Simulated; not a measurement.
# Er2As4Bi2, PBE: a self-consistent calculation at fixed positions

Program: an electronic-structure code (development build), plane waves with its own PAW datasets. The cell is a known structure type with other elements put in, then strained and with its atoms displaced. It was generated, and needn't be a real material.

## Input

Lengths are in Å, energies in eV and positions fractional. Keys for the starting density, mixing and convergence are left out.

```yaml
crystal:
  lattice:
    - [4.214463, -0.008543, -0.083633]
    - [-0.008543, 4.110081, -0.047413]
    - [-0.212101, -0.120244, 10.417449]
  atoms:
    - { symbol: Er, position: [0.129074, 0.251893, 0.270295] }
    - { symbol: Er, position: [0.61917, 0.671095, 0.776575] }
    - { symbol: As, position: [0.78215, 0.277807, 0.97516] }
    - { symbol: As, position: [0.21272, 0.751589, 0.946428] }
    - { symbol: As, position: [0.781775, 0.804339, 0.296613] }
    - { symbol: As, position: [0.26379, 0.197303, 0.63234] }
    - { symbol: Bi, position: [0.767996, 0.206758, 0.5054] }
    - { symbol: Bi, position: [0.314637, 0.739539, 0.522469] }
kpoints:
  mp_grid: { grid: [4, 5, 2], shift: [0.5, 0.5, 0.0] }
magnetization:
  spin_polarized: false
scf:
  occupations: { method: fermi_dirac }
  lower_state_search: "off"
hamiltonian:
  pseudopotentials: { kind: paw }
  xc: pbe
basis:
  ecutwfc: 420
```

## Result

- Free energy: -68383.0221 eV per cell, -8547.8778 eV per atom (its zero depends on the PAW datasets)
- Energy extrapolated to zero smearing: -68382.5176 eV per cell
- Valence electrons: 134
- k-points at the start of the run: 20
- Spin: not polarised

Electrons near each atom are the smooth valence density's integral over a sphere (radii in Å: Er 1.40, As 1.40, Bi 1.40). The spheres may overlap, only waves up to 11 Å⁻¹ are summed, and the values aren't ionic charges.

| Atom | Electrons |
|---|---|
| Er 1 | 20.24 |
| Er 2 | 20.27 |
| As 3 | 13.86 |
| As 4 | 13.99 |
| As 5 | 14.36 |
| As 6 | 15.01 |
| Bi 7 | 13.37 |
| Bi 8 | 13.53 |

Long-wave Fourier components of the smooth valence density, as its integral over the cell times exp(-iG·r), in electrons:

| h k l | d, Å | Re | Im |
|---|---|---|---|
| 0 0 1 | 10.409 | -13.1 | 6.15 |
| 0 0 2 | 5.205 | -2.40 | 13.2 |
| 1 0 0 | 4.212 | 2.81 | 0.02 |
| 0 1 0 | 4.109 | -0.36 | -1.41 |
| 1 0 -1 | 3.960 | 4.88 | 33.9 |
| 0 1 -1 | 3.853 | 6.74 | 17.2 |
| 1 0 1 | 3.851 | 3.31 | -18.2 |
| 0 1 1 | 3.792 | -24.2 | -0.68 |
| 0 0 3 | 3.470 | 13.8 | 33.3 |
| 1 0 -2 | 3.341 | 15.8 | -8.45 |
| 0 1 -2 | 3.262 | 21.4 | -2.55 |
| 1 0 2 | 3.211 | -14.8 | 0.16 |
| 0 1 2 | 3.189 | -13.7 | -11.3 |
| 1 -1 0 | 2.948 | 9.21 | 16.4 |

This state isn't known to be the ground state.
